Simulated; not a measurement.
# V4O6, r2SCAN: a self-consistent calculation at fixed positions

Program: an electronic-structure code (development build), plane waves with its own PAW datasets. The cell is a slab in vacuum. It was generated, and needn't be a real material.

## Input

Lengths are in Å, energies in eV and positions fractional. Keys for the starting density, mixing and convergence are left out.

```yaml
crystal:
  lattice:
    - [4.989263, 0.0, 0.0]
    - [0.134109, 7.477309, 0.0]
    - [0.0, 0.0, 15.796356]
  atoms:
    - { symbol: V, position: [0.408, 0.787165, 0.090492] }
    - { symbol: V, position: [0.920644, 0.101541, 0.139553] }
    - { symbol: V, position: [0.914633, 0.61974, 0.133744] }
    - { symbol: V, position: [0.436346, 0.302264, 0.095762] }
    - { symbol: O, position: [0.729823, 0.689172, 0.025105] }
    - { symbol: O, position: [0.773195, 0.393348, 0.147282] }
    - { symbol: O, position: [0.269958, 0.552839, 0.084609] }
    - { symbol: O, position: [0.091223, 0.191063, 0.023353] }
    - { symbol: O, position: [0.58238, 0.036529, 0.080858] }
    - { symbol: O, position: [0.076119, 0.878479, 0.153428] }
kpoints:
  mp_grid: { grid: [4, 3, 1], shift: [0.0, 0.5, 0.0] }
magnetization:
  spin_polarized: false
scf:
  occupations: { method: fermi_dirac }
  lower_state_search: "off"
hamiltonian:
  pseudopotentials: { kind: paw }
  xc: r2scan
basis:
  ecutwfc: 500
```

## Result

- Free energy: -15076.7847 eV per cell, -1507.6785 eV per atom (its zero depends on the PAW datasets)
- Energy extrapolated to zero smearing: -15076.5697 eV per cell
- Valence electrons: 88
- k-points at the start of the run: 7
- Spin: not polarised

Electrons near each atom are the smooth valence density's integral over a sphere (radii in Å: V 1.40, O 0.95). The spheres may overlap, only waves up to 11 Å⁻¹ are summed, and the values aren't ionic charges.

| Atom | Electrons |
|---|---|
| V 1 | 12.31 |
| V 2 | 12.27 |
| V 3 | 12.43 |
| V 4 | 11.96 |
| O 5 | 5.50 |
| O 6 | 5.68 |
| O 7 | 5.70 |
| O 8 | 5.41 |
| O 9 | 5.61 |
| O 10 | 5.71 |

Long-wave Fourier components of the smooth valence density, as its integral over the cell times exp(-iG·r), in electrons:

| h k l | d, Å | Re | Im |
|---|---|---|---|
| 0 0 1 | 15.796 | 67.0 | -50.4 |
| 0 0 2 | 7.898 | 19.3 | -69.7 |
| 0 1 0 | 7.477 | -0.45 | 2.25 |
| 0 1 1 | 6.758 | 0.56 | 1.91 |
| 0 1 -1 | 6.758 | -1.90 | 1.75 |
| 0 1 2 | 5.430 | 1.06 | 1.60 |
| 0 1 -2 | 5.430 | -2.74 | 0.09 |
| 0 0 3 | 5.266 | -22.6 | -52.0 |
| 1 0 0 | 4.989 | 3.95 | 3.27 |
| 1 0 1 | 4.757 | 2.69 | -5.27 |
| 1 0 -1 | 4.757 | -4.51 | 6.55 |
| 0 1 3 | 4.305 | 1.75 | 1.46 |
| 0 1 -3 | 4.305 | -2.01 | -1.78 |
| 1 0 2 | 4.218 | -7.56 | -7.06 |

This state isn't known to be the ground state.
